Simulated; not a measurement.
# Cr2O4, a composed functional: a self-consistent calculation at fixed positions

Program: an electronic-structure code (development build), plane waves with its own PAW datasets. The cell is a known structure type with other elements put in, at an estimated volume. It was generated, and needn't be a real material.

## Input

Lengths are in Å, energies in eV and positions fractional. Keys for the starting density, mixing and convergence are left out.

```yaml
crystal:
  lattice:
    - [4.386845, 0.0, 0.0]
    - [0.0, 4.386845, 0.0]
    - [0.0, 0.0, 3.033944]
  atoms:
    - { symbol: Cr, position: [0.0, 0.0, 0.0], spin: 3.0 }
    - { symbol: Cr, position: [0.5, 0.5, 0.5], spin: 3.0 }
    - { symbol: O, position: [0.3058, 0.3058, 0.0], spin: 0.0 }
    - { symbol: O, position: [0.1942, 0.8058, 0.5], spin: 0.0 }
    - { symbol: O, position: [0.6942, 0.6942, 0.0], spin: 0.0 }
    - { symbol: O, position: [0.8058, 0.1942, 0.5], spin: 0.0 }
kpoints:
  mp_grid: { grid: [4, 4, 6], shift: [0, 0, 0] }
magnetization:
  spin_polarized: true
scf:
  occupations: { method: fermi_dirac }
hamiltonian:
  pseudopotentials: { kind: paw }
  xc: { preset: r2scan0, exx: 0.257 }
basis:
  ecutwfc: 500
```

## Result

- Free energy: -9036.0614 eV per cell, -1506.0102 eV per atom (its zero depends on the PAW datasets)
- Energy extrapolated to zero smearing: -9036.0595 eV per cell
- Valence electrons: 52
- k-points at the start of the run: 24
- Spin: collinear
- Total spin moment of the cell: about 4.0 μB

Electrons near each atom are the smooth valence density's integral over a sphere (radii in Å: Cr 1.40, O 0.95). The spheres may overlap, only waves up to 11 Å⁻¹ are summed, and the values aren't ionic charges. The spin moments are the program's own, from other spheres that don't overlap.

| Atom | Electrons | Spin moment, μB |
|---|---|---|
| Cr 1 | 14.38 | 1.95 |
| Cr 2 | 14.38 | 1.95 |
| O 3 | 5.78 | -0.17 |
| O 4 | 5.78 | -0.17 |
| O 5 | 5.78 | -0.17 |
| O 6 | 5.78 | -0.17 |

Long-wave Fourier components of the smooth valence density, as its integral over the cell times exp(-iG·r), in electrons:

| h k l | d, Å | Re | Im |
|---|---|---|---|
| 1 1 0 | 3.102 | 20.7 | 0.00 |
| 1 -1 0 | 3.102 | 20.7 | 0.00 |
| 0 1 1 | 2.495 | 10.6 | 0.00 |
| 0 1 -1 | 2.495 | 10.6 | 0.00 |
| 1 0 1 | 2.495 | 10.6 | 0.00 |
| 1 0 -1 | 2.495 | 10.6 | 0.00 |
| 0 2 0 | 2.193 | 3.97 | 0.00 |
| 2 0 0 | 2.193 | 3.97 | 0.00 |
| 1 1 1 | 2.169 | -11.9 | 0.00 |
| 1 1 -1 | 2.169 | -11.9 | 0.00 |
| 1 -1 1 | 2.169 | 11.9 | 0.00 |
| 1 -1 -1 | 2.169 | 11.9 | 0.00 |
| 1 2 0 | 1.962 | 7.15 | 0.00 |
| 1 -2 0 | 1.962 | -7.15 | 0.00 |

This state isn't known to be the ground state. A hybrid can settle in a wrong state on a partly filled d or f shell, so these values are doubtful.
